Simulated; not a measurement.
# MnO3Ba, B3LYP: a self-consistent calculation at fixed positions

Program: an electronic-structure code (development build), plane waves with its own PAW datasets. The cell is a known structure type with other elements put in, then strained and with its atoms displaced. It was generated, and needn't be a real material.

## Input

Lengths are in Å, energies in eV and positions fractional. Keys for the starting density, mixing and convergence are left out.

```yaml
crystal:
  lattice:
    - [4.024657, 0.018195, 0.010832]
    - [0.018195, 4.018185, 0.001252]
    - [0.010832, 0.001252, 4.058525]
  atoms:
    - { symbol: Mn, position: [0.467294, 0.483819, 0.496715], spin: 4.5 }
    - { symbol: O, position: [0.535906, 0.509197, 0.027417] }
    - { symbol: O, position: [0.997053, 0.507388, 0.506921] }
    - { symbol: O, position: [0.443312, 0.987349, 0.498221] }
    - { symbol: Ba, position: [0.968462, 0.96341, 0.991699] }
kpoints:
  mp_grid: { grid: [5, 5, 5], shift: [0, 0, 0] }
magnetization:
  spin_polarized: true
scf:
  occupations: { method: fermi_dirac, width: 0.0112 }
hamiltonian:
  pseudopotentials: { kind: paw }
  xc: b3lyp
basis:
  ecutwfc: 420
```

## Result

- Free energy: -11581.4271 eV per cell, -2316.2854 eV per atom (its zero depends on the PAW datasets)
- Energy extrapolated to zero smearing: -11581.4271 eV per cell
- Valence electrons: 43
- k-points at the start of the run: 63
- Spin: collinear
- Total spin moment of the cell: about 3.0 μB

Electrons near each atom are the smooth valence density's integral over a sphere (radii in Å: Mn 1.40, O 0.95, Ba 1.40). The spheres may overlap, only waves up to 11 Å⁻¹ are summed, and the values aren't ionic charges. The spin moments are the program's own, from other spheres that don't overlap.

| Atom | Electrons | Spin moment, μB |
|---|---|---|
| Mn 1 | 14.80 | 2.73 |
| O 2 | 5.67 | -0.08 |
| O 3 | 5.68 | -0.01 |
| O 4 | 5.67 | -0.01 |
| Ba 5 | 7.43 | 0.00 |

Long-wave Fourier components of the smooth valence density, as its integral over the cell times exp(-iG·r), in electrons:

| h k l | d, Å | Re | Im |
|---|---|---|---|
| 0 0 1 | 4.059 | -11.7 | -0.71 |
| 1 0 0 | 4.024 | -11.0 | -1.92 |
| 0 1 0 | 4.018 | -11.6 | 0.97 |
| 1 0 1 | 2.865 | 8.30 | 6.44 |
| 1 1 0 | 2.856 | 8.05 | 1.34 |
| 0 1 1 | 2.856 | 8.48 | 2.31 |
| 0 1 -1 | 2.854 | 8.50 | 0.51 |
| 1 0 -1 | 2.850 | 8.08 | 3.71 |
| 1 -1 0 | 2.831 | 8.51 | -1.27 |
| 1 1 1 | 2.341 | 3.86 | -2.24 |
| 1 1 -1 | 2.331 | 4.21 | -0.59 |
| 1 -1 1 | 2.325 | 3.98 | -1.16 |
| 1 -1 -1 | 2.318 | 4.13 | 0.52 |
| 0 0 2 | 2.029 | 17.6 | -0.85 |

This state isn't known to be the ground state.
